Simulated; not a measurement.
# La2O2I2, PBEsol: a self-consistent calculation at fixed positions

Program: an electronic-structure code (development build), plane waves with its own PAW datasets. The cell is a known structure type with other elements put in, at an estimated volume, with no exact symmetry. It was generated, and needn't be a real material.

## Input

Lengths are in Å, energies in eV and positions fractional. Keys for the starting density, mixing and convergence are left out.

```yaml
crystal:
  lattice:
    - [3.98330859, 0.00445447, 0.00160236]
    - [0.00445447, 3.99557696, 0.01196096]
    - [0.00368694, 0.02751644, 9.24139888]
  atoms:
    - { symbol: La, position: [0.993235, 0.468078, 0.094287] }
    - { symbol: La, position: [0.484749, 0.014502, 0.87535] }
    - { symbol: O, position: [0.018616, 0.991743, 0.001059] }
    - { symbol: O, position: [0.480923, 0.485551, 0.007007] }
    - { symbol: I, position: [0.950287, 0.499247, 0.672997] }
    - { symbol: I, position: [0.52325, 0.996794, 0.304603] }
kpoints:
  mp_grid: { grid: [5, 5, 2], shift: [0.0, 0.0, 0.0] }
magnetization:
  spin_polarized: false
scf:
  occupations: { method: cold, width: 0.1271 }
  lower_state_search: "off"
hamiltonian:
  pseudopotentials: { kind: paw }
  xc: pbesol
basis:
  ecutwfc: 420
```

## Result

- Free energy: -28318.8729 eV per cell, -4719.8122 eV per atom (its zero depends on the PAW datasets)
- Energy extrapolated to zero smearing: -28318.8729 eV per cell
- Valence electrons: 68
- k-points at the start of the run: 26
- Spin: not polarised

Electrons near each atom are the smooth valence density's integral over a sphere (radii in Å: La 1.40, O 0.95, I 1.40). The spheres may overlap, only waves up to 11 Å⁻¹ are summed, and the values aren't ionic charges.

| Atom | Electrons |
|---|---|
| La 1 | 8.74 |
| La 2 | 8.44 |
| O 3 | 5.84 |
| O 4 | 5.83 |
| I 5 | 15.14 |
| I 6 | 15.16 |

Long-wave Fourier components of the smooth valence density, as the integral over the cell of the density times exp(-iG·r), in electrons:

| h k l | d, Å | Re | Im |
|---|---|---|---|
| 0 0 1 | 9.241 | 13.8 | 0.11 |
| 0 0 2 | 4.621 | -4.54 | -2.56 |
| 0 1 0 | 3.995 | 0.07 | -1.77 |
| 1 0 0 | 3.983 | -0.41 | 4.10 |
| 0 1 1 | 3.675 | 0.88 | -16.2 |
| 0 1 -1 | 3.659 | 0.89 | 13.1 |
| 1 0 1 | 3.659 | -1.68 | 10.7 |
| 1 0 -1 | 3.657 | 0.58 | -18.0 |
| 0 0 3 | 3.080 | 24.4 | 2.19 |
| 0 1 2 | 3.031 | -4.19 | 22.5 |
| 1 0 2 | 3.018 | 5.99 | -25.9 |
| 1 0 -2 | 3.016 | 1.70 | 17.9 |
| 0 1 -2 | 3.013 | -2.96 | -23.6 |
| 1 1 0 | 2.824 | -17.1 | -2.05 |

This state isn't known to be the ground state.
